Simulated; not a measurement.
# La2In2Se4O2, PBE: a self-consistent calculation at fixed positions

Program: an electronic-structure code (development build), plane waves with its own PAW datasets. The cell is a known structure type with other elements put in, then strained and with its atoms displaced. It was generated, and needn't be a real material.

## Input

Lengths are in Å, energies in eV and positions fractional. Keys for the starting density, mixing and convergence are left out.

```yaml
crystal:
  lattice:
    - [4.248839, 7.2e-05, 0.001623]
    - [7.1e-05, 4.245921, -0.037498]
    - [0.005044, -0.116973, 13.26105]
  atoms:
    - { symbol: La, position: [0.263307, 0.229741, 0.080879] }
    - { symbol: La, position: [0.761293, 0.759902, 0.906817] }
    - { symbol: In, position: [0.269163, 0.240613, 0.602799] }
    - { symbol: In, position: [0.768039, 0.748851, 0.406045] }
    - { symbol: Se, position: [0.248526, 0.217323, 0.414209] }
    - { symbol: Se, position: [0.780979, 0.795317, 0.582876] }
    - { symbol: Se, position: [0.273609, 0.279258, 0.799861] }
    - { symbol: Se, position: [0.708576, 0.761525, 0.196125] }
    - { symbol: O, position: [0.778609, 0.27243, 0.010617] }
    - { symbol: O, position: [0.179996, 0.822845, 0.987891] }
kpoints:
  mp_grid: { grid: [4, 4, 2], shift: [0.0, 0.5, 0.0] }
magnetization:
  spin_polarized: false
scf:
  occupations: { method: fermi_dirac, width: 0.0209 }
  lower_state_search: "off"
hamiltonian:
  pseudopotentials: { kind: paw }
  xc: pbe
basis:
  ecutwfc: 420
```

## Result

- Free energy: -46718.1663 eV per cell, -4671.8166 eV per atom (its zero depends on the PAW datasets)
- Energy extrapolated to zero smearing: -46718.1663 eV per cell
- Valence electrons: 124
- k-points at the start of the run: 16
- Spin: not polarised

Electrons near each atom are the smooth valence density's integral over a sphere (radii in Å: La 1.40, In 1.40, Se 1.40, O 0.95). The spheres may overlap, only waves up to 11 Å⁻¹ are summed, and the values aren't ionic charges.

| Atom | Electrons |
|---|---|
| La 1 | 8.38 |
| La 2 | 8.31 |
| In 3 | 11.42 |
| In 4 | 11.42 |
| Se 5 | 15.04 |
| Se 6 | 15.16 |
| Se 7 | 15.02 |
| Se 8 | 14.94 |
| O 9 | 5.68 |
| O 10 | 5.77 |

Long-wave Fourier components of the smooth valence density, as its integral over the cell times exp(-iG·r), in electrons:

| h k l | d, Å | Re | Im |
|---|---|---|---|
| 0 0 1 | 13.259 | -7.87 | 1.14 |
| 0 0 2 | 6.630 | 17.5 | -0.07 |
| 0 0 3 | 4.420 | -6.56 | -1.20 |
| 1 0 0 | 4.249 | 0.42 | -0.08 |
| 0 1 0 | 4.245 | 8.15 | -0.56 |
| 0 1 -1 | 4.064 | -19.0 | 1.64 |
| 1 0 1 | 4.047 | 15.4 | 2.00 |
| 1 0 -1 | 4.045 | -17.0 | -1.63 |
| 0 1 1 | 4.023 | 11.8 | -2.83 |
| 0 1 -2 | 3.604 | -1.97 | 3.16 |
| 1 0 2 | 3.579 | 19.4 | 3.24 |
| 1 0 -2 | 3.576 | -3.03 | -0.33 |
| 0 1 2 | 3.547 | 14.3 | -2.78 |
| 0 0 4 | 3.315 | -14.6 | 0.61 |

This state isn't known to be the ground state.
